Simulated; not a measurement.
# Mn2W2O8, PBE +U: a self-consistent calculation at fixed positions

Program: an electronic-structure code (development build), plane waves with its own PAW datasets. The cell is strained, with displaced atoms. It was generated, and needn't be a real material.

## Input

Lengths are in Å, energies in eV and positions fractional. Keys for the starting density, mixing and convergence are left out.

```yaml
crystal:
  lattice:
    - [4.673569, -0.008376, -0.020958]
    - [-0.00999, 5.603066, 0.005181]
    - [-0.117807, 0.004663, 4.90426]
  atoms:
    - { symbol: Mn, position: [0.503038, 0.68278, 0.248437], spin: 4.5 }
    - { symbol: Mn, position: [0.510492, 0.317871, 0.758545], spin: -4.5 }
    - { symbol: W, position: [0.982511, 0.178622, 0.245389], spin: 1.0 }
    - { symbol: W, position: [0.994158, 0.820818, 0.73673], spin: -1.0 }
    - { symbol: O, position: [0.191984, 0.108898, 0.94691] }
    - { symbol: O, position: [0.799933, 0.101644, 0.551567] }
    - { symbol: O, position: [0.781884, 0.884657, 0.06293] }
    - { symbol: O, position: [0.2123, 0.890596, 0.444616] }
    - { symbol: O, position: [0.243588, 0.378723, 0.393945] }
    - { symbol: O, position: [0.738875, 0.374791, 0.103663] }
    - { symbol: O, position: [0.74442, 0.625386, 0.593126] }
    - { symbol: O, position: [0.253905, 0.624199, 0.899089] }
kpoints:
  mp_grid: { grid: [4, 3, 4], shift: [0.5, 0.5, 0.0] }
magnetization:
  spin_polarized: true
scf:
  occupations: { method: gaussian, width: 0.2198 }
hamiltonian:
  pseudopotentials: { kind: paw }
  xc: pbe
  hubbard:
    projectors: all-electron-ortho-atomic
    sites: [{ species: Mn, l: d, u_eff: 4.58 }]
basis:
  ecutwfc: 420
```

## Result

- Free energy: -33107.3967 eV per cell, -2758.9497 eV per atom (its zero depends on the PAW datasets)
- Energy extrapolated to zero smearing: -33107.3967 eV per cell
- Valence electrons: 106
- k-points at the start of the run: 24
- Spin: collinear
- Total spin moment of the cell: about 0.0 μB

Electrons near each atom are the smooth valence density's integral over a sphere (radii in Å: Mn 1.40, W 1.40, O 0.95). The spheres may overlap, only waves up to 11 Å⁻¹ are summed, and the values aren't ionic charges. The spin moments are the program's own, from other spheres that don't overlap.

| Atom | Electrons | Spin moment, μB |
|---|---|---|
| Mn 1 | 14.53 | 3.96 |
| Mn 2 | 14.27 | -4.04 |
| W 3 | 14.33 | -0.01 |
| W 4 | 14.04 | 0.03 |
| O 5 | 5.88 | -0.01 |
| O 6 | 5.94 | 0.00 |
| O 7 | 5.85 | 0.01 |
| O 8 | 5.88 | 0.01 |
| O 9 | 5.81 | 0.00 |
| O 10 | 5.94 | 0.00 |
| O 11 | 5.90 | 0.00 |
| O 12 | 5.81 | 0.00 |

Long-wave Fourier components of the smooth valence density, as its integral over the cell times exp(-iG·r), in electrons:

| h k l | d, Å | Re | Im |
|---|---|---|---|
| 0 1 0 | 5.603 | 0.20 | 0.53 |
| 0 0 1 | 4.904 | 0.06 | -0.96 |
| 1 0 0 | 4.672 | 0.78 | 2.58 |
| 0 1 1 | 3.693 | 0.54 | -1.59 |
| 0 1 -1 | 3.687 | -1.93 | -1.65 |
| 1 -1 0 | 3.594 | 20.2 | 1.14 |
| 1 1 0 | 3.582 | 21.8 | -0.36 |
| 1 0 -1 | 3.432 | -1.95 | -0.33 |
| 1 0 1 | 3.335 | -1.01 | 0.20 |
| 1 -1 -1 | 2.931 | -29.9 | 0.10 |
| 1 1 -1 | 2.921 | 29.5 | -0.63 |
| 1 -1 1 | 2.868 | 30.0 | 0.42 |
| 1 1 1 | 2.864 | -28.4 | 0.16 |
| 0 2 0 | 2.801 | -17.8 | 0.18 |

This state isn't known to be the ground state.
